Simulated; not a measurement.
# N2Sr, HSE06: a self-consistent calculation at fixed positions

Program: an electronic-structure code (development build), plane waves with its own PAW datasets. The cell is a crystal's, with a point defect. It was generated, and needn't be a real material.

## Input

Lengths are in Å, energies in eV and positions fractional. Keys for the starting density, mixing and convergence are left out.

```yaml
crystal:
  lattice:
    - [1.805201, 3.150686, 0.048387]
    - [-1.68707, 3.082483, 0.066654]
    - [-1.756639, 1.114532, 5.895808]
  atoms:
    - { symbol: "N", position: [0.195864, 0.505734, 0.667809] }
    - { symbol: "N", position: [0.824594, 0.517096, 0.261951] }
    - { symbol: Sr, position: [0.069611, 0.959366, 0.986142] }
kpoints:
  mp_grid: { grid: [4, 4, 2], shift: [0, 0, 0] }
magnetization:
  spin_polarized: false
scf:
  occupations: { method: gaussian, width: 0.285 }
hamiltonian:
  pseudopotentials: { kind: paw }
  xc: hse06
basis:
  ecutwfc: 420
```

## Result

The hybrid ran on the mesh above. Its free energy and density were then corrected to a 6×6×3 mesh, by adding the change that a PBE run showed between the two meshes.

- Free energy: -4304.6694 eV per cell, -1434.8898 eV per atom (its zero depends on the PAW datasets)
- Valence electrons: 20
- k-points at the start of the run: 20
- Spin: not polarised

Electrons near each atom are the smooth valence density's integral over a sphere (radii in Å: N 1.02, Sr 1.40). The spheres may overlap, only waves up to 11 Å⁻¹ are summed, and the values aren't ionic charges.

| Atom | Electrons |
|---|---|
| N 1 | 4.20 |
| N 2 | 4.27 |
| Sr 3 | 8.13 |

Long-wave Fourier components of the smooth valence density, as its integral over the cell times exp(-iG·r), in electrons:

| h k l | d, Å | Re | Im |
|---|---|---|---|
| 0 0 1 | 5.864 | 4.98 | 0.02 |
| 1 0 0 | 3.054 | 6.86 | -2.21 |
| 1 1 0 | 3.046 | 1.72 | -0.53 |
| 1 1 1 | 2.970 | -0.27 | -0.83 |
| 0 1 1 | 2.967 | 6.38 | 1.82 |
| 0 0 2 | 2.932 | -0.49 | -1.51 |
| 1 0 -1 | 2.913 | -2.02 | -0.51 |
| 0 1 0 | 2.812 | -1.83 | 1.54 |
| 1 0 1 | 2.542 | 7.71 | -0.59 |
| 0 1 2 | 2.508 | 7.43 | 3.17 |
| 1 1 -1 | 2.497 | 8.44 | -2.89 |
| 1 1 2 | 2.376 | 7.39 | 1.23 |
| 1 0 -2 | 2.315 | 3.20 | -2.27 |
| 0 1 -1 | 2.250 | 3.95 | 0.10 |

This state isn't known to be the ground state.
